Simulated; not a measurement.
# S8Y4K2Co2, PBE: a self-consistent calculation at fixed positions

Program: an electronic-structure code (development build), plane waves with its own PAW datasets. The cell is a known structure type with other elements put in, at an estimated volume. It was generated, and needn't be a real material.

## Input

Lengths are in Å, energies in eV and positions fractional. Keys for the starting density, mixing and convergence are left out.

```yaml
crystal:
  lattice:
    - [3.905921, 0.0, 0.0]
    - [1.952961, -6.602219, 0.0]
    - [0.0, 0.0, -13.524036]
  atoms:
    - { symbol: S, position: [0.26425, 0.4715, 0.38935] }
    - { symbol: S, position: [0.73575, 0.5285, 0.88935] }
    - { symbol: S, position: [0.73575, 0.5285, 0.61065] }
    - { symbol: S, position: [0.26425, 0.4715, 0.11065] }
    - { symbol: "Y", position: [0.36578, 0.26844, 0.93685] }
    - { symbol: "Y", position: [0.63422, 0.73156, 0.43685] }
    - { symbol: "Y", position: [0.63422, 0.73156, 0.06315] }
    - { symbol: "Y", position: [0.36578, 0.26844, 0.56315] }
    - { symbol: S, position: [0.0, 0.0, 0.0] }
    - { symbol: S, position: [0.0, 0.0, 0.5] }
    - { symbol: K, position: [0.11015, 0.7797, 0.75] }
    - { symbol: K, position: [0.88985, 0.2203, 0.25] }
    - { symbol: S, position: [0.43252, 0.13496, 0.75] }
    - { symbol: S, position: [0.56748, 0.86504, 0.25] }
    - { symbol: Co, position: [0.83744, 0.32512, 0.75] }
    - { symbol: Co, position: [0.16256, 0.67488, 0.25] }
kpoints:
  mp_grid: { grid: [5, 3, 2], shift: [0.5, 0.5, 0.0] }
magnetization:
  spin_polarized: false
scf:
  occupations: { method: fermi_dirac }
  lower_state_search: "off"
hamiltonian:
  pseudopotentials: { kind: paw }
  xc: pbe
basis:
  ecutwfc: 420
```

## Result

- Free energy: -35963.9241 eV per cell, -2247.7453 eV per atom (its zero depends on the PAW datasets)
- Energy extrapolated to zero smearing: -35963.7380 eV per cell
- Valence electrons: 144
- k-points at the start of the run: 16
- Spin: not polarised

Electrons near each atom are the smooth valence density's integral over a sphere (radii in Å: S 1.32, Y 1.40, K 1.40, Co 1.39). The spheres may overlap, only waves up to 11 Å⁻¹ are summed, and the values aren't ionic charges.

| Atom | Electrons |
|---|---|
| S 1 | 5.49 |
| S 2 | 5.49 |
| S 3 | 5.49 |
| S 4 | 5.49 |
| Y 5 | 8.93 |
| Y 6 | 8.93 |
| Y 7 | 8.93 |
| Y 8 | 8.93 |
| S 9 | 5.40 |
| S 10 | 5.40 |
| K 11 | 7.86 |
| K 12 | 7.86 |
| S 13 | 5.48 |
| S 14 | 5.48 |
| Co 15 | 16.75 |
| Co 16 | 16.75 |

Long-wave Fourier components of the smooth valence density, as its integral over the cell times exp(-iG·r), in electrons:

| h k l | d, Å | Re | Im |
|---|---|---|---|
| 0 0 2 | 6.762 | -17.9 | 0.00 |
| 0 1 0 | 6.602 | -18.9 | 0.00 |
| 0 1 1 | 5.933 | 31.6 | 0.00 |
| 0 1 -1 | 5.933 | -31.6 | 0.00 |
| 0 1 2 | 4.724 | 8.31 | 0.00 |
| 0 1 -2 | 4.724 | 8.31 | 0.00 |
| 1 0 0 | 3.745 | 5.98 | 0.00 |
| 1 1 0 | 3.745 | 5.98 | 0.00 |
| 0 1 3 | 3.723 | 3.42 | 0.00 |
| 0 1 -3 | 3.723 | -3.42 | 0.00 |
| 1 0 1 | 3.610 | -14.6 | 0.00 |
| 1 0 -1 | 3.610 | 14.6 | 0.00 |
| 1 1 1 | 3.610 | 14.6 | 0.00 |
| 1 1 -1 | 3.610 | -14.6 | 0.00 |

This state isn't known to be the ground state.
